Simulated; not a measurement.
# PuCs2Cl6, r2SCAN +U: a self-consistent calculation at fixed positions

Program: an electronic-structure code (development build), plane waves with its own PAW datasets. The cell is a known structure type with other elements put in, at an estimated volume. It was generated, and needn't be a real material.

## Input

Lengths are in Å, energies in eV and positions fractional. Keys for the starting density, mixing and convergence are left out.

```yaml
crystal:
  lattice:
    - [0.0, 5.48968413, 5.48968413]
    - [5.48968413, 0.0, 5.48968413]
    - [5.48968413, 5.48968413, 0.0]
  atoms:
    - { symbol: Pu, position: [0.0, 0.0, 0.0], spin: 4.0 }
    - { symbol: Cs, position: [0.25, 0.25, 0.25] }
    - { symbol: Cs, position: [0.75, 0.75, 0.75] }
    - { symbol: Cl, position: [0.758240346, 0.241759654, 0.241759654] }
    - { symbol: Cl, position: [0.241759654, 0.758240346, 0.758240346] }
    - { symbol: Cl, position: [0.241759654, 0.758240346, 0.241759654] }
    - { symbol: Cl, position: [0.758240346, 0.241759654, 0.758240346] }
    - { symbol: Cl, position: [0.241759654, 0.241759654, 0.758240346] }
    - { symbol: Cl, position: [0.758240346, 0.758240346, 0.241759654] }
kpoints:
  mp_grid: { grid: [3, 3, 3], shift: [0.0, 0.0, 0.0] }
magnetization:
  spin_polarized: true
scf:
  occupations: { method: fermi_dirac, width: 0.0225 }
hamiltonian:
  pseudopotentials: { kind: paw }
  xc: r2scan
  hubbard:
    projectors: all-electron-ortho-atomic
    sites: [{ species: Pu, l: f, u_eff: 7.41 }]
basis:
  ecutwfc: 500
```

## Result

- Free energy: -32969.8483 eV per cell, -3663.3165 eV per atom (its zero depends on the PAW datasets)
- Energy extrapolated to zero smearing: -32969.8483 eV per cell
- Valence electrons: 76
- k-points at the start of the run: 14 (the crystal's symmetry wasn't imposed)
- Spin: collinear
- Total spin moment of the cell: about 4.0 μB

Electrons near each atom are the smooth valence density's integral over a sphere (radii in Å: Pu 1.40, Cs 1.40, Cl 1.28). The spheres may overlap, only waves up to 11 Å⁻¹ are summed, and the values aren't ionic charges. The spin moments are the program's own, from other spheres that don't overlap.

| Atom | Electrons | Spin moment, μB |
|---|---|---|
| Pu 1 | 12.84 | 3.86 |
| Cs 2 | 6.66 | 0.00 |
| Cs 3 | 6.66 | 0.00 |
| Cl 4 | 6.23 | -0.02 |
| Cl 5 | 6.23 | -0.02 |
| Cl 6 | 6.23 | -0.02 |
| Cl 7 | 6.23 | -0.02 |
| Cl 8 | 6.23 | -0.02 |
| Cl 9 | 6.23 | -0.02 |

Eigenvalues of the Hubbard occupation matrices (spin up; spin down):

- Pu 1 5f: 0.02 0.08 0.08 1.00 1.00 1.00 1.00; 0.00 0.01 0.01 0.01 0.05 0.06 0.06

Long-wave Fourier components of the smooth valence density, as the integral over the cell of the density times exp(-iG·r), in electrons:

| h k l | d, Å | Re | Im |
|---|---|---|---|
| 0 0 1 | 6.339 | 14.6 | 0.00 |
| 0 1 0 | 6.339 | 14.6 | 0.00 |
| 1 0 0 | 6.339 | 14.6 | 0.00 |
| 1 1 1 | 6.339 | 14.6 | 0.00 |
| 0 1 1 | 5.490 | 11.3 | 0.00 |
| 1 0 1 | 5.490 | 11.3 | 0.00 |
| 1 1 0 | 5.490 | 11.3 | 0.00 |
| 0 1 -1 | 3.882 | 9.06 | 0.00 |
| 1 0 -1 | 3.882 | 9.06 | 0.00 |
| 1 1 2 | 3.882 | 9.06 | 0.00 |
| 1 2 1 | 3.882 | 9.06 | 0.00 |
| 1 -1 0 | 3.882 | 9.06 | 0.00 |
| 2 1 1 | 3.882 | 9.06 | 0.00 |
| 0 1 2 | 3.310 | 7.62 | 0.00 |

This state isn't known to be the ground state. An open f shell has many self-consistent states, and a run often ends in a higher one.
